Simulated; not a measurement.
# Os2Si4B, a composed functional: a self-consistent calculation at fixed positions

Program: an electronic-structure code (development build), plane waves with its own PAW datasets. The cell is a crystal's, with a point defect. It was generated, and needn't be a real material.

## Input

Lengths are in Å, energies in eV and positions fractional. Keys for the starting density, mixing and convergence are left out.

```yaml
crystal:
  lattice:
    - [5.783549, 0.003996, -0.007911]
    - [0.00245, 3.573189, 0.035399]
    - [-0.006884, 0.05024, 5.095332]
  atoms:
    - { symbol: Os, position: [0.039292, 0.977331, 0.171296] }
    - { symbol: Os, position: [0.455105, 0.482893, 0.846206] }
    - { symbol: Si, position: [0.785708, 0.955671, 0.617957] }
    - { symbol: Si, position: [0.213374, 0.993706, 0.61942] }
    - { symbol: Si, position: [0.311536, 0.525562, 0.373355] }
    - { symbol: Si, position: [0.669731, 0.47949, 0.328842] }
    - { symbol: B, position: [0.855705, 0.529893, 0.854391] }
kpoints:
  mp_grid: { grid: [3, 5, 4], shift: [0.5, 0.5, 0.5] }
magnetization:
  spin_polarized: false
scf:
  occupations: { method: gaussian, width: 0.2598 }
  lower_state_search: "off"
hamiltonian:
  pseudopotentials: { kind: paw }
  xc: { exchange: r2scan, correlation: pbe }
basis:
  ecutwfc: 500
```

## Result

- Free energy: -25497.3622 eV per cell, -3642.4803 eV per atom (its zero depends on the PAW datasets)
- Energy extrapolated to zero smearing: -25497.2735 eV per cell
- Valence electrons: 51
- k-points at the start of the run: 30
- Spin: not polarised

Electrons near each atom are the smooth valence density's integral over a sphere (radii in Å: Os 1.40, Si 1.40, B 1.15). The spheres may overlap, only waves up to 11 Å⁻¹ are summed, and the values aren't ionic charges.

| Atom | Electrons |
|---|---|
| Os 1 | 14.70 |
| Os 2 | 14.78 |
| Si 3 | 3.76 |
| Si 4 | 3.88 |
| Si 5 | 4.16 |
| Si 6 | 3.68 |
| B 7 | 2.69 |

Long-wave Fourier components of the smooth valence density, as its integral over the cell times exp(-iG·r), in electrons:

| h k l | d, Å | Re | Im |
|---|---|---|---|
| 1 0 0 | 5.784 | 0.45 | -5.38 |
| 0 0 1 | 5.095 | 8.15 | 0.42 |
| 1 0 -1 | 3.828 | 0.85 | 13.9 |
| 1 0 1 | 3.818 | -0.83 | -17.5 |
| 0 1 0 | 3.573 | -1.85 | 1.34 |
| 1 1 0 | 3.041 | 18.1 | 1.75 |
| 1 -1 0 | 3.038 | 18.4 | -3.22 |
| 0 1 1 | 2.953 | -0.35 | -13.4 |
| 0 1 -1 | 2.898 | -3.27 | 13.1 |
| 2 0 0 | 2.892 | 11.9 | 1.67 |
| 1 -1 -1 | 2.630 | 9.82 | -0.91 |
| 1 1 1 | 2.629 | 3.99 | -1.37 |
| 1 1 -1 | 2.594 | 9.16 | 2.77 |
| 1 -1 1 | 2.588 | 3.77 | -1.65 |

This state isn't known to be the ground state.
